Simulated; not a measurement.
# Ta2V4, PBEsol: a self-consistent calculation at fixed positions

Program: an electronic-structure code (development build), plane waves with its own PAW datasets. The cell is strained, with displaced atoms. It was generated, and needn't be a real material.

## Input

Lengths are in Å, energies in eV and positions fractional. Keys for the starting density, mixing and convergence are left out.

```yaml
crystal:
  lattice:
    - [-0.040394, 3.628762, 3.551772]
    - [3.591161, 0.02405, 3.487329]
    - [3.589111, 3.562268, 0.0261]
  atoms:
    - { symbol: Ta, position: [0.010366, 0.003017, 0.966114] }
    - { symbol: Ta, position: [0.248989, 0.294736, 0.240552] }
    - { symbol: V, position: [0.600441, 0.617807, 0.651707] }
    - { symbol: V, position: [0.110794, 0.665932, 0.6324] }
    - { symbol: V, position: [0.62347, 0.596313, 0.125559] }
    - { symbol: V, position: [0.609009, 0.112347, 0.7007] }
kpoints:
  mp_grid: { grid: [4, 5, 5], shift: [0.5, 0.0, 0.5] }
magnetization:
  spin_polarized: false
scf:
  occupations: { method: fermi_dirac }
  lower_state_search: "off"
hamiltonian:
  pseudopotentials: { kind: paw }
  xc: pbesol
basis:
  ecutwfc: 420
```

## Result

- Free energy: -31153.7415 eV per cell, -5192.2903 eV per atom (its zero depends on the PAW datasets)
- Energy extrapolated to zero smearing: -31153.6319 eV per cell
- Valence electrons: 78
- k-points at the start of the run: 50
- Spin: not polarised

Electrons near each atom are the smooth valence density's integral over a sphere (radii in Å: Ta 1.40, V 1.40). The spheres may overlap, only waves up to 11 Å⁻¹ are summed, and the values aren't ionic charges.

| Atom | Electrons |
|---|---|
| Ta 1 | 11.24 |
| Ta 2 | 11.24 |
| V 3 | 12.71 |
| V 4 | 12.63 |
| V 5 | 12.69 |
| V 6 | 12.72 |

Long-wave Fourier components of the smooth valence density, as its integral over the cell times exp(-iG·r), in electrons:

| h k l | d, Å | Re | Im |
|---|---|---|---|
| 1 0 0 | 4.184 | -6.58 | 3.49 |
| 1 1 1 | 4.122 | -5.52 | -1.36 |
| 0 1 0 | 4.083 | -6.79 | 6.06 |
| 0 0 1 | 4.081 | 0.61 | 11.2 |
| 0 1 1 | 3.610 | -1.98 | 2.96 |
| 1 0 1 | 3.582 | -4.14 | 1.29 |
| 1 1 0 | 3.506 | 3.78 | 1.54 |
| 1 -1 0 | 2.558 | 10.6 | -1.82 |
| 2 1 1 | 2.538 | 10.2 | -1.19 |
| 1 0 -1 | 2.528 | 8.67 | 3.49 |
| 1 1 2 | 2.528 | 7.85 | -6.36 |
| 1 2 1 | 2.502 | 8.45 | -1.57 |
| 0 1 -1 | 2.474 | 10.4 | -7.79 |
| 1 -1 -1 | 2.188 | 9.24 | 12.8 |

This state isn't known to be the ground state.
